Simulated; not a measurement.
# Sb6Os2, r2SCAN: a self-consistent calculation at fixed positions

Program: an electronic-structure code (development build), plane waves with its own PAW datasets. The cell is a known structure type with other elements put in, at an estimated volume. It was generated, and needn't be a real material.

## Input

Lengths are in Å, energies in eV and positions fractional. Keys for the starting density, mixing and convergence are left out.

```yaml
crystal:
  lattice:
    - [6.073145, 0.0, 0.0]
    - [0.0, 6.073145, 0.0]
    - [0.0, 0.0, 6.073145]
  atoms:
    - { symbol: Sb, position: [0.25, 0.0, 0.5] }
    - { symbol: Sb, position: [0.5, 0.75, 0.0] }
    - { symbol: Sb, position: [0.75, 0.0, 0.5] }
    - { symbol: Sb, position: [0.5, 0.25, 0.0] }
    - { symbol: Sb, position: [0.0, 0.5, 0.75] }
    - { symbol: Sb, position: [0.0, 0.5, 0.25] }
    - { symbol: Os, position: [0.0, 0.0, 0.0] }
    - { symbol: Os, position: [0.5, 0.5, 0.5] }
kpoints:
  mp_grid: { grid: [3, 3, 3], shift: [0.5, 0.5, 0.5] }
magnetization:
  spin_polarized: false
scf:
  occupations: { method: fermi_dirac }
  lower_state_search: "off"
hamiltonian:
  pseudopotentials: { kind: paw }
  xc: r2scan
basis:
  ecutwfc: 500
```

## Result

- Free energy: -61779.5386 eV per cell, -7722.4423 eV per atom (its zero depends on the PAW datasets)
- Energy extrapolated to zero smearing: -61779.4486 eV per cell
- Valence electrons: 122
- k-points at the start of the run: 4
- Spin: not polarised

Electrons near each atom are the smooth valence density's integral over a sphere (radii in Å: Sb 1.40, Os 1.40). The spheres may overlap, only waves up to 11 Å⁻¹ are summed, and the values aren't ionic charges.

| Atom | Electrons |
|---|---|
| Sb 1 | 12.87 |
| Sb 2 | 12.87 |
| Sb 3 | 12.87 |
| Sb 4 | 12.87 |
| Sb 5 | 12.87 |
| Sb 6 | 12.87 |
| Os 7 | 14.25 |
| Os 8 | 14.25 |

Long-wave Fourier components of the smooth valence density, as its integral over the cell times exp(-iG·r), in electrons:

| h k l | d, Å | Re | Im |
|---|---|---|---|
| 0 1 1 | 4.294 | 1.63 | 0.00 |
| 0 1 -1 | 4.294 | 1.63 | 0.00 |
| 1 0 1 | 4.294 | 1.63 | 0.00 |
| 1 0 -1 | 4.294 | 1.63 | 0.00 |
| 1 1 0 | 4.294 | 1.63 | 0.00 |
| 1 -1 0 | 4.294 | 1.63 | 0.00 |
| 0 0 2 | 3.037 | 36.0 | 0.00 |
| 0 2 0 | 3.037 | 36.0 | 0.00 |
| 2 0 0 | 3.037 | 36.0 | 0.00 |
| 0 1 2 | 2.716 | 32.4 | 0.00 |
| 0 1 -2 | 2.716 | 32.4 | 0.00 |
| 0 2 1 | 2.716 | -32.4 | 0.00 |
| 0 2 -1 | 2.716 | -32.4 | 0.00 |
| 1 0 2 | 2.716 | -32.4 | 0.00 |

This state isn't known to be the ground state.
